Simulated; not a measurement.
# HgSe, PBE: a self-consistent calculation at fixed positions

Program: an electronic-structure code (development build), plane waves with its own PAW datasets. The system is an isolated atom, molecule or cluster in a periodic box.

## Input

Lengths are in Å, energies in eV and positions fractional. Keys for the starting density, mixing and convergence are left out.

```yaml
crystal:
  lattice:
    - [10.130664, 0.0, 0.0]
    - [0.0, 13.812264, 0.0]
    - [0.0, 0.0, 11.218962]
  atoms:
    - { symbol: Hg, position: [0.650168, 0.738908, 0.541289] }
    - { symbol: Se, position: [0.610173, 0.895245, 0.565012] }
kpoints:
  mp_grid: { grid: [1, 1, 1], shift: [0.0, 0.0, 0.0] }
magnetization:
  spin_polarized: false
scf:
  occupations: { method: fermi_dirac }
  lower_state_search: "off"
hamiltonian:
  pseudopotentials: { kind: paw }
  xc: pbe
basis:
  ecutwfc: 420
```

## Result

- Free energy: -19279.9972 eV per cell, -9639.9986 eV per atom (its zero depends on the PAW datasets)
- Energy extrapolated to zero smearing: -19279.9609 eV per cell
- Valence electrons: 36
- k-points at the start of the run: 1
- Spin: not polarised

Electrons near each atom are the smooth valence density's integral over a sphere (radii in Å: Hg 1.40, Se 1.40). The spheres may overlap, only waves up to 11 Å⁻¹ are summed, and the values aren't ionic charges.

| Atom | Electrons |
|---|---|
| Hg 1 | 18.62 |
| Se 2 | 15.03 |

Long-wave Fourier components of the smooth valence density, as its integral over the cell times exp(-iG·r), in electrons:

| h k l | d, Å | Re | Im |
|---|---|---|---|
| 0 1 0 | 13.812 | 11.3 | 29.0 |
| 0 0 1 | 11.219 | -32.7 | 11.1 |
| 1 0 0 | 10.131 | -23.0 | 25.2 |
| 0 1 1 | 8.708 | -18.5 | -22.1 |
| 0 1 -1 | 8.708 | -1.43 | -31.0 |
| 1 1 0 | 8.169 | -29.3 | -11.3 |
| 1 -1 0 | 8.169 | 12.3 | 24.7 |
| 1 0 1 | 7.519 | 13.3 | -30.3 |
| 1 0 -1 | 7.519 | 28.5 | -15.7 |
| 0 2 0 | 6.906 | -14.1 | 12.1 |
| 1 1 1 | 6.604 | 29.4 | 1.22 |
| 1 1 -1 | 6.604 | 23.9 | 19.9 |
| 1 -1 1 | 6.604 | -19.7 | -19.7 |
| 1 -1 -1 | 6.604 | -3.48 | -25.0 |

This state isn't known to be the ground state.
